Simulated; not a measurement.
# TiS2Li, a composed functional: a self-consistent calculation at fixed positions

Program: an electronic-structure code (development build), plane waves with its own PAW datasets. The cell is strained, with displaced atoms. It was generated, and needn't be a real material.

## Input

Lengths are in Å, energies in eV and positions fractional. Keys for the starting density, mixing and convergence are left out.

```yaml
crystal:
  lattice:
    - [3.42334, 0.015149, -0.010057]
    - [-1.69855, 3.013889, 0.030351]
    - [-0.016818, 0.048896, 5.73403]
  atoms:
    - { symbol: Ti, position: [0.932431, 0.969419, 0.979503], spin: 1.0 }
    - { symbol: S, position: [0.362168, 0.693462, 0.302554], spin: 0.0 }
    - { symbol: S, position: [0.698381, 0.338635, 0.73044], spin: 0.0 }
    - { symbol: Li, position: [0.00272, 0.988693, 0.490161], spin: 0.0 }
kpoints:
  mp_grid: { grid: [6, 6, 3], shift: [0, 0, 0] }
magnetization:
  spin_polarized: true
scf:
  occupations: { method: fermi_dirac, width: 0.0116 }
hamiltonian:
  pseudopotentials: { kind: paw }
  xc:
    exchange: pbe
    correlation: pbe
    exx: { coeff: 0.157, omega: 0.223 }
basis:
  ecutwfc: 420
```

## Result

- Free energy: -4513.4087 eV per cell, -1128.3522 eV per atom (its zero depends on the PAW datasets)
- Energy extrapolated to zero smearing: -4513.4087 eV per cell
- Valence electrons: 27
- k-points at the start of the run: 56
- Spin: collinear
- Total spin moment of the cell: about 1.0 μB

Electrons near each atom are the smooth valence density's integral over a sphere (radii in Å: Ti 1.40, S 1.32, Li 1.40). The spheres may overlap, only waves up to 11 Å⁻¹ are summed, and the values aren't ionic charges. The spin moments are the program's own, from other spheres that don't overlap.

| Atom | Electrons | Spin moment, μB |
|---|---|---|
| Ti 1 | 10.87 | 0.69 |
| S 2 | 5.42 | -0.03 |
| S 3 | 5.54 | -0.01 |
| Li 4 | 3.60 | 0.01 |

Long-wave Fourier components of the smooth valence density, as its integral over the cell times exp(-iG·r), in electrons:

| h k l | d, Å | Re | Im |
|---|---|---|---|
| 0 0 1 | 5.733 | 5.35 | 1.32 |
| 0 1 0 | 3.021 | 6.69 | 1.78 |
| 1 0 0 | 2.990 | 5.90 | 3.48 |
| 1 -1 0 | 2.967 | 5.91 | 1.77 |
| 0 0 2 | 2.867 | 4.11 | 3.00 |
| 0 1 1 | 2.692 | 8.59 | 0.99 |
| 1 0 1 | 2.654 | 0.81 | 4.32 |
| 0 1 -1 | 2.654 | 1.48 | 0.39 |
| 1 -1 -1 | 2.650 | 1.90 | 0.92 |
| 1 0 -1 | 2.647 | 8.42 | 1.69 |
| 1 -1 1 | 2.621 | 7.91 | 1.60 |
| 0 1 2 | 2.097 | 6.13 | 2.53 |
| 1 -1 -2 | 2.076 | 8.10 | -0.23 |
| 1 0 2 | 2.072 | 6.75 | 2.74 |

This state isn't known to be the ground state.
